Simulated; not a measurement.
# Sb12Ir4, r2SCAN: a self-consistent calculation at fixed positions

Program: an electronic-structure code (development build), plane waves with its own PAW datasets. The cell is strained, with displaced atoms. It was generated, and needn't be a real material.

## Input

Lengths are in Å, energies in eV and positions fractional. Keys for the starting density, mixing and convergence are left out.

```yaml
crystal:
  lattice:
    - [-4.727079, 4.711263, 4.767834]
    - [4.664823, -4.628207, 4.622521]
    - [4.763804, 4.664932, -4.684777]
  atoms:
    - { symbol: Sb, position: [0.49302, 0.148462, 0.326724] }
    - { symbol: Sb, position: [0.834374, 0.176579, 0.666314] }
    - { symbol: Sb, position: [0.504833, 0.808126, 0.644728] }
    - { symbol: Sb, position: [0.196495, 0.832704, 0.363902] }
    - { symbol: Sb, position: [0.350129, 0.493434, 0.155897] }
    - { symbol: Sb, position: [0.650808, 0.817141, 0.164239] }
    - { symbol: Sb, position: [0.65399, 0.492635, 0.83779] }
    - { symbol: Sb, position: [0.359274, 0.206535, 0.851221] }
    - { symbol: Sb, position: [0.178159, 0.372215, 0.51477] }
    - { symbol: Sb, position: [0.172051, 0.651042, 0.834311] }
    - { symbol: Sb, position: [0.847519, 0.664068, 0.500818] }
    - { symbol: Sb, position: [0.848644, 0.340948, 0.186525] }
    - { symbol: Ir, position: [0.531413, 0.514123, 0.512672] }
    - { symbol: Ir, position: [0.003448, 0.997562, 0.482141] }
    - { symbol: Ir, position: [0.474025, 0.978642, 0.958585] }
    - { symbol: Ir, position: [0.987141, 0.481919, 0.989673] }
kpoints:
  mp_grid: { grid: [3, 3, 3], shift: [0.0, 0.5, 0.5] }
magnetization:
  spin_polarized: false
scf:
  occupations: { method: fermi_dirac, width: 0.0109 }
  lower_state_search: "off"
hamiltonian:
  pseudopotentials: { kind: paw }
  xc: r2scan
basis:
  ecutwfc: 500
```

## Result

- Free energy: -125787.8057 eV per cell, -7861.7379 eV per atom (its zero depends on the PAW datasets)
- Energy extrapolated to zero smearing: -125787.8057 eV per cell
- Valence electrons: 248
- k-points at the start of the run: 14
- Spin: not polarised

Electrons near each atom are the smooth valence density's integral over a sphere (radii in Å: Sb 1.40, Ir 1.40). The spheres may overlap, only waves up to 11 Å⁻¹ are summed, and the values aren't ionic charges.

| Atom | Electrons |
|---|---|
| Sb 1 | 13.06 |
| Sb 2 | 13.16 |
| Sb 3 | 13.31 |
| Sb 4 | 13.11 |
| Sb 5 | 13.13 |
| Sb 6 | 13.11 |
| Sb 7 | 13.20 |
| Sb 8 | 13.19 |
| Sb 9 | 13.12 |
| Sb 10 | 13.21 |
| Sb 11 | 13.17 |
| Sb 12 | 13.11 |
| Ir 13 | 16.36 |
| Ir 14 | 16.06 |
| Ir 15 | 16.13 |
| Ir 16 | 16.22 |

Long-wave Fourier components of the smooth valence density, as the integral over the cell of the density times exp(-iG·r), in electrons:

| h k l | d, Å | Re | Im |
|---|---|---|---|
| 1 0 -1 | 6.697 | -16.4 | 0.40 |
| 1 0 0 | 6.694 | -18.9 | -1.05 |
| 0 0 1 | 6.674 | -15.6 | 4.70 |
| 1 -1 0 | 6.621 | -14.6 | 2.82 |
| 0 1 0 | 6.609 | -22.9 | 2.91 |
| 0 1 -1 | 6.576 | -15.5 | -2.18 |
| 1 -1 -1 | 4.714 | -43.3 | 1.89 |
| 1 1 -1 | 4.694 | -45.4 | -0.55 |
| 1 -1 1 | 4.687 | -46.4 | -0.33 |
| 2 0 -1 | 3.870 | -9.42 | 7.72 |
| 2 -1 -1 | 3.861 | -11.0 | -0.91 |
| 1 0 -2 | 3.859 | -11.2 | -4.99 |
| 1 0 1 | 3.856 | -12.5 | -4.92 |
| 2 -1 0 | 3.853 | -14.8 | 6.88 |

This state isn't known to be the ground state.
